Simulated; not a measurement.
# Ti4N4Br4, r2SCAN: a self-consistent calculation at fixed positions

Program: an electronic-structure code (development build), plane waves with its own PAW datasets. The cell is a slab in vacuum. It was generated, and needn't be a real material.

## Input

Lengths are in Å, energies in eV and positions fractional. Keys for the starting density, mixing and convergence are left out.

```yaml
crystal:
  lattice:
    - [4.06486, 0.0, 0.0]
    - [-0.328175, -8.82409, 0.0]
    - [0.0, 0.0, 22.32739206]
  atoms:
    - { symbol: Ti, position: [0.017666, 0.102745, 0.38070091] }
    - { symbol: Ti, position: [0.066925, 0.124488, 0.54160703] }
    - { symbol: Ti, position: [0.522582, 0.910757, 0.45994462] }
    - { symbol: Ti, position: [0.578283, 0.948822, 0.61569635] }
    - { symbol: "N", position: [0.036766, 0.992174, 0.45747439] }
    - { symbol: "N", position: [0.085588, 0.007001, 0.61930171] }
    - { symbol: "N", position: [0.530281, 0.04284, 0.38242457] }
    - { symbol: "N", position: [0.569847, 0.073286, 0.54061597] }
    - { symbol: Br, position: [0.035899, 0.363493, 0.46101513] }
    - { symbol: Br, position: [0.085092, 0.382628, 0.61635298] }
    - { symbol: Br, position: [0.520258, 0.661888, 0.38069829] }
    - { symbol: Br, position: [0.561468, 0.680228, 0.54196765] }
kpoints:
  mp_grid: { grid: [5, 2, 1], shift: [0.5, 0.5, 0.0] }
magnetization:
  spin_polarized: false
scf:
  occupations: { method: fermi_dirac }
  lower_state_search: "off"
hamiltonian:
  pseudopotentials: { kind: paw }
  xc: r2scan
efield:
  axis: 3
  dipole_correction: true
basis:
  ecutwfc: 500
```

## Result

- Free energy: -22739.0132 eV per cell, -1894.9178 eV per atom (its zero depends on the PAW datasets)
- Energy extrapolated to zero smearing: -22738.9998 eV per cell
- Valence electrons: 96
- k-points at the start of the run: 5
- Spin: not polarised

Electrons near each atom are the smooth valence density's integral over a sphere (radii in Å: Ti 1.40, N 1.02, Br 1.40). The spheres may overlap, only waves up to 11 Å⁻¹ are summed, and the values aren't ionic charges.

| Atom | Electrons |
|---|---|
| Ti 1 | 10.84 |
| Ti 2 | 10.98 |
| Ti 3 | 10.74 |
| Ti 4 | 10.82 |
| N 5 | 4.85 |
| N 6 | 4.77 |
| N 7 | 4.74 |
| N 8 | 4.86 |
| Br 9 | 5.99 |
| Br 10 | 6.00 |
| Br 11 | 5.99 |
| Br 12 | 5.99 |

Long-wave Fourier components of the smooth valence density, as the integral over the cell of the density times exp(-iG·r), in electrons:

| h k l | d, Å | Re | Im |
|---|---|---|---|
| 0 0 1 | 22.327 | -80.9 | -0.07 |
| 0 0 2 | 11.164 | 44.1 | -0.23 |
| 0 1 0 | 8.824 | 39.8 | -6.37 |
| 0 1 1 | 8.206 | -32.8 | 5.35 |
| 0 1 -1 | 8.206 | -34.5 | 5.35 |
| 0 0 3 | 7.442 | -4.87 | 0.85 |
| 0 1 2 | 6.923 | 16.9 | -2.87 |
| 0 1 -2 | 6.923 | 19.8 | -2.78 |
| 0 1 3 | 5.689 | 0.86 | 0.13 |
| 0 1 -3 | 5.689 | -3.80 | -0.01 |
| 0 0 4 | 5.582 | -18.9 | -1.35 |
| 0 1 4 | 4.717 | -13.3 | 1.72 |
| 0 1 -4 | 4.717 | -5.48 | 1.57 |
| 0 0 5 | 4.465 | 21.0 | 1.24 |

This state isn't known to be the ground state.
